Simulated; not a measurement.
# CmO2, ωPBEh: a self-consistent calculation at fixed positions

Program: an electronic-structure code (development build), plane waves with its own PAW datasets. The cell is a known structure type with other elements put in, at an estimated volume. It was generated, and needn't be a real material.

## Input

Lengths are in Å, energies in eV and positions fractional. Keys for the starting density, mixing and convergence are left out.

```yaml
crystal:
  lattice:
    - [0.0, 2.670729, 2.670729]
    - [2.670729, 0.0, 2.670729]
    - [2.670729, 2.670729, 0.0]
  atoms:
    - { symbol: Cm, position: [0.0, 0.0, 0.0], spin: 7.0 }
    - { symbol: O, position: [0.25, 0.25, 0.25] }
    - { symbol: O, position: [0.75, 0.75, 0.75] }
kpoints:
  mp_grid: { grid: [4, 4, 4], shift: [0, 0, 0] }
magnetization:
  spin_polarized: true
scf:
  occupations: { method: fermi_dirac }
hamiltonian:
  pseudopotentials: { kind: paw }
  xc: wpbeh
basis:
  ecutwfc: 420
```

## Result

The hybrid ran on the mesh above. Its free energy and density were then corrected to a 6×6×6 mesh, by adding the change that a PBE run showed between the two meshes.

- Free energy: -17314.3292 eV per cell, -5771.4431 eV per atom (its zero depends on the PAW datasets)
- Valence electrons: 30
- k-points at the start of the run: 8
- Spin: collinear
- Total spin moment of the cell: about 6.0 μB

Electrons near each atom are the smooth valence density's integral over a sphere (radii in Å: Cm 1.40, O 0.95). The spheres may overlap, only waves up to 11 Å⁻¹ are summed, and the values aren't ionic charges. The spin moments are the program's own, from other spheres that don't overlap.

| Atom | Electrons | Spin moment, μB |
|---|---|---|
| Cm 1 | 15.40 | 5.79 |
| O 2 | 5.77 | -0.11 |
| O 3 | 5.77 | -0.11 |

Long-wave Fourier components of the smooth valence density, as its integral over the cell times exp(-iG·r), in electrons:

| h k l | d, Å | Re | Im |
|---|---|---|---|
| 0 0 1 | 3.084 | 9.76 | 0.00 |
| 0 1 0 | 3.084 | 9.76 | 0.00 |
| 1 0 0 | 3.084 | 9.76 | 0.00 |
| 1 1 1 | 3.084 | 9.76 | 0.00 |
| 0 1 1 | 2.671 | -0.10 | 0.00 |
| 1 0 1 | 2.671 | -0.10 | 0.00 |
| 1 1 0 | 2.671 | -0.10 | 0.00 |
| 0 1 -1 | 1.889 | 10.4 | 0.00 |
| 1 0 -1 | 1.889 | 10.4 | 0.00 |
| 1 1 2 | 1.889 | 10.4 | 0.00 |
| 1 2 1 | 1.889 | 10.4 | 0.00 |
| 1 -1 0 | 1.889 | 10.4 | 0.00 |
| 2 1 1 | 1.889 | 10.4 | 0.00 |
| 0 1 2 | 1.611 | 3.28 | 0.00 |

This state isn't known to be the ground state. An open f shell has many self-consistent states, and a run often ends in a higher one.
